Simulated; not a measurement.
# Ni2O2, PBE: a self-consistent calculation at fixed positions

Program: an electronic-structure code (development build), plane waves with its own PAW datasets. The cell is strained, with displaced atoms. It was generated, and needn't be a real material.

## Input

Lengths are in Å, energies in eV and positions fractional. Keys for the starting density, mixing and convergence are left out.

```yaml
crystal:
  lattice:
    - [-2.022247, 0.019735, 2.018302]
    - [2.071274, 0.029932, 2.06733]
    - [0.010197, 4.172931, 0.049667]
  atoms:
    - { symbol: Ni, position: [0.993241, 0.996318, 0.010455], spin: 2.0 }
    - { symbol: Ni, position: [0.539684, 0.5029, 0.479336], spin: 2.0 }
    - { symbol: O, position: [0.008126, 0.984558, 0.518701] }
    - { symbol: O, position: [0.511138, 0.521641, 0.997585] }
kpoints:
  mp_grid: { grid: [6, 6, 4], shift: [0.5, 0.0, 0.5] }
magnetization:
  spin_polarized: true
scf:
  occupations: { method: fermi_dirac }
hamiltonian:
  pseudopotentials: { kind: paw }
  xc: pbe
basis:
  ecutwfc: 420
```

## Result

- Free energy: -12811.1355 eV per cell, -3202.7839 eV per atom (its zero depends on the PAW datasets)
- Energy extrapolated to zero smearing: -12811.0908 eV per cell
- Valence electrons: 48
- k-points at the start of the run: 72
- Spin: collinear
- Total spin moment of the cell: about 3.2 μB

Electrons near each atom are the smooth valence density's integral over a sphere (radii in Å: Ni 1.38, O 0.95). The spheres may overlap, only waves up to 11 Å⁻¹ are summed, and the values aren't ionic charges. The spin moments are the program's own, from other spheres that don't overlap.

| Atom | Electrons | Spin moment, μB |
|---|---|---|
| Ni 1 | 17.95 | 1.18 |
| Ni 2 | 17.94 | 1.36 |
| O 3 | 5.71 | 0.26 |
| O 4 | 5.71 | 0.24 |

Long-wave Fourier components of the smooth valence density, as its integral over the cell times exp(-iG·r), in electrons:

| h k l | d, Å | Re | Im |
|---|---|---|---|
| 0 0 1 | 4.172 | 0.13 | -2.30 |
| 0 1 0 | 2.926 | 0.03 | 1.58 |
| 1 0 0 | 2.857 | 0.41 | 3.91 |
| 0 1 1 | 2.419 | 16.5 | 1.37 |
| 0 1 -1 | 2.373 | 16.4 | -0.94 |
| 1 0 1 | 2.372 | 16.4 | -0.87 |
| 1 0 -1 | 2.342 | 15.4 | -3.03 |
| 0 0 2 | 2.086 | 27.5 | 0.73 |
| 1 -1 0 | 2.046 | 27.2 | -2.50 |
| 1 1 0 | 2.042 | 27.0 | -2.61 |
| 1 1 1 | 1.852 | 0.06 | 1.05 |
| 1 -1 -1 | 1.841 | 0.61 | 4.50 |
| 1 -1 1 | 1.834 | 0.13 | 1.45 |
| 1 1 -1 | 1.817 | 0.66 | 4.03 |

This state isn't known to be the ground state.
